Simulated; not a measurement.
# W2Mn2O8, PBE +U: a self-consistent calculation at fixed positions

Program: an electronic-structure code (development build), plane waves with its own PAW datasets. The cell is a known structure type with other elements put in, at an estimated volume. It was generated, and needn't be a real material.

## Input

Lengths are in Å, energies in eV and positions fractional. Keys for the starting density, mixing and convergence are left out.

```yaml
crystal:
  lattice:
    - [4.74857153, 0.0, 0.0]
    - [0.0, 5.71467025, 0.0]
    - [-0.00693316, 0.0, 4.96337091]
  atoms:
    - { symbol: W, position: [0.0, 0.1808, 0.25], spin: 1.0 }
    - { symbol: W, position: [0.0, 0.8192, 0.75], spin: -1.0 }
    - { symbol: Mn, position: [0.5, 0.3215, 0.75], spin: 4.5 }
    - { symbol: Mn, position: [0.5, 0.6785, 0.25], spin: -4.5 }
    - { symbol: O, position: [0.2167, 0.1017, 0.5833], spin: 0.0 }
    - { symbol: O, position: [0.7833, 0.1017, 0.9167], spin: 0.0 }
    - { symbol: O, position: [0.7833, 0.8983, 0.4167], spin: 0.0 }
    - { symbol: O, position: [0.2167, 0.8983, 0.0833], spin: 0.0 }
    - { symbol: O, position: [0.2583, 0.39, 0.09], spin: 0.0 }
    - { symbol: O, position: [0.7417, 0.39, 0.41], spin: 0.0 }
    - { symbol: O, position: [0.7417, 0.61, 0.91], spin: 0.0 }
    - { symbol: O, position: [0.2583, 0.61, 0.59], spin: 0.0 }
kpoints:
  mp_grid: { grid: [4, 3, 4], shift: [0.5, 0.0, 0.0] }
magnetization:
  spin_polarized: true
scf:
  occupations: { method: cold, width: 0.0315 }
hamiltonian:
  pseudopotentials: { kind: paw }
  xc: pbe
  hubbard:
    projectors: all-electron-ortho-atomic
    sites: [{ species: Mn, l: d, u_eff: 3.88 }]
basis:
  ecutwfc: 420
```

## Result

- Free energy: -33107.9103 eV per cell, -2758.9925 eV per atom (its zero depends on the PAW datasets)
- Energy extrapolated to zero smearing: -33107.9103 eV per cell
- Valence electrons: 106
- k-points at the start of the run: 16
- Spin: collinear
- Total spin moment of the cell: about 0.0 μB

Electrons near each atom are the smooth valence density's integral over a sphere (radii in Å: W 1.40, Mn 1.40, O 0.95). The spheres may overlap, only waves up to 11 Å⁻¹ are summed, and the values aren't ionic charges. The spin moments are the program's own, from other spheres that don't overlap.

| Atom | Electrons | Spin moment, μB |
|---|---|---|
| W 1 | 12.99 | 0.02 |
| W 2 | 12.99 | -0.02 |
| Mn 3 | 14.47 | 3.97 |
| Mn 4 | 14.47 | -3.97 |
| O 5 | 5.77 | -0.01 |
| O 6 | 5.77 | -0.01 |
| O 7 | 5.77 | 0.01 |
| O 8 | 5.77 | 0.01 |
| O 9 | 5.73 | 0.00 |
| O 10 | 5.73 | 0.00 |
| O 11 | 5.73 | 0.00 |
| O 12 | 5.73 | 0.00 |

Long-wave Fourier components of the smooth valence density, as its integral over the cell times exp(-iG·r), in electrons:

| h k l | d, Å | Re | Im |
|---|---|---|---|
| 0 1 0 | 5.715 | -1.32 | 0.00 |
| 1 0 0 | 4.749 | -1.25 | 0.00 |
| 0 1 1 | 3.747 | 4.02 | 0.00 |
| 0 1 -1 | 3.747 | -4.02 | 0.00 |
| 1 1 0 | 3.652 | 21.1 | 0.00 |
| 1 -1 0 | 3.652 | 21.1 | 0.00 |
| 1 1 -1 | 2.943 | 28.9 | 0.00 |
| 1 -1 -1 | 2.943 | -28.9 | 0.00 |
| 1 1 1 | 2.940 | -30.1 | 0.00 |
| 1 -1 1 | 2.940 | 30.1 | 0.00 |
| 0 2 0 | 2.857 | -13.0 | 0.00 |
| 0 0 2 | 2.482 | -15.1 | 0.00 |
| 0 2 1 | 2.476 | -7.30 | 0.00 |
| 0 2 -1 | 2.476 | 7.30 | 0.00 |

This state isn't known to be the ground state.
